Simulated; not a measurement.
# Se4HgIn2, r2SCAN: a self-consistent calculation at fixed positions

Program: an electronic-structure code (development build), plane waves with its own PAW datasets. The cell is strained, with displaced atoms. It was generated, and needn't be a real material.

## Input

Lengths are in Å, energies in eV and positions fractional. Keys for the starting density, mixing and convergence are left out.

```yaml
crystal:
  lattice:
    - [0.272462, 5.717899, 0.157561]
    - [5.601079, 0.272462, 0.005875]
    - [2.930757, 2.833902, -5.725108]
  atoms:
    - { symbol: Se, position: [0.368968, 0.384036, 0.707875] }
    - { symbol: Se, position: [0.557933, 0.048886, 0.295461] }
    - { symbol: Se, position: [0.846183, 0.852791, 0.722034] }
    - { symbol: Se, position: [0.167515, 0.601016, 0.223413] }
    - { symbol: Hg, position: [0.034369, 0.996275, 0.051989] }
    - { symbol: In, position: [0.719606, 0.250171, 0.492651] }
    - { symbol: In, position: [0.515204, 0.520667, 0.974642] }
kpoints:
  mp_grid: { grid: [4, 4, 3], shift: [0.0, 0.0, 0.0] }
magnetization:
  spin_polarized: false
scf:
  occupations: { method: tetrahedron }
  lower_state_search: "off"
hamiltonian:
  pseudopotentials: { kind: paw }
  xc: r2scan
basis:
  ecutwfc: 500
```

## Result

- Free energy: -46964.6218 eV per cell, -6709.2317 eV per atom (its zero depends on the PAW datasets)
- Valence electrons: 110
- k-points at the start of the run: 26
- Spin: not polarised

Electrons near each atom are the smooth valence density's integral over a sphere (radii in Å: Se 1.40, Hg 1.40, In 1.40). The spheres may overlap, only waves up to 11 Å⁻¹ are summed, and the values aren't ionic charges.

| Atom | Electrons |
|---|---|
| Se 1 | 15.26 |
| Se 2 | 15.04 |
| Se 3 | 15.32 |
| Se 4 | 15.54 |
| Hg 5 | 18.78 |
| In 6 | 11.74 |
| In 7 | 11.81 |

Long-wave Fourier components of the smooth valence density, as the integral over the cell of the density times exp(-iG·r), in electrons:

| h k l | d, Å | Re | Im |
|---|---|---|---|
| 0 0 1 | 5.800 | 8.39 | -4.17 |
| 1 0 0 | 5.225 | -3.63 | 1.75 |
| 0 1 1 | 5.034 | 2.83 | 4.57 |
| 0 1 0 | 5.026 | 6.49 | -2.64 |
| 1 0 1 | 5.002 | 3.64 | -17.5 |
| 1 1 1 | 4.191 | 13.1 | -11.8 |
| 1 -1 0 | 3.807 | 15.4 | 2.58 |
| 1 1 0 | 3.462 | 18.6 | 39.7 |
| 1 1 2 | 3.336 | 44.1 | -48.7 |
| 1 0 -1 | 3.284 | 18.7 | -10.3 |
| 1 -1 -1 | 3.240 | 21.8 | -42.1 |
| 0 1 2 | 3.181 | 7.30 | -11.6 |
| 0 1 -1 | 3.176 | -0.03 | 19.8 |
| 1 -1 1 | 3.128 | 26.3 | 39.3 |

This state isn't known to be the ground state.
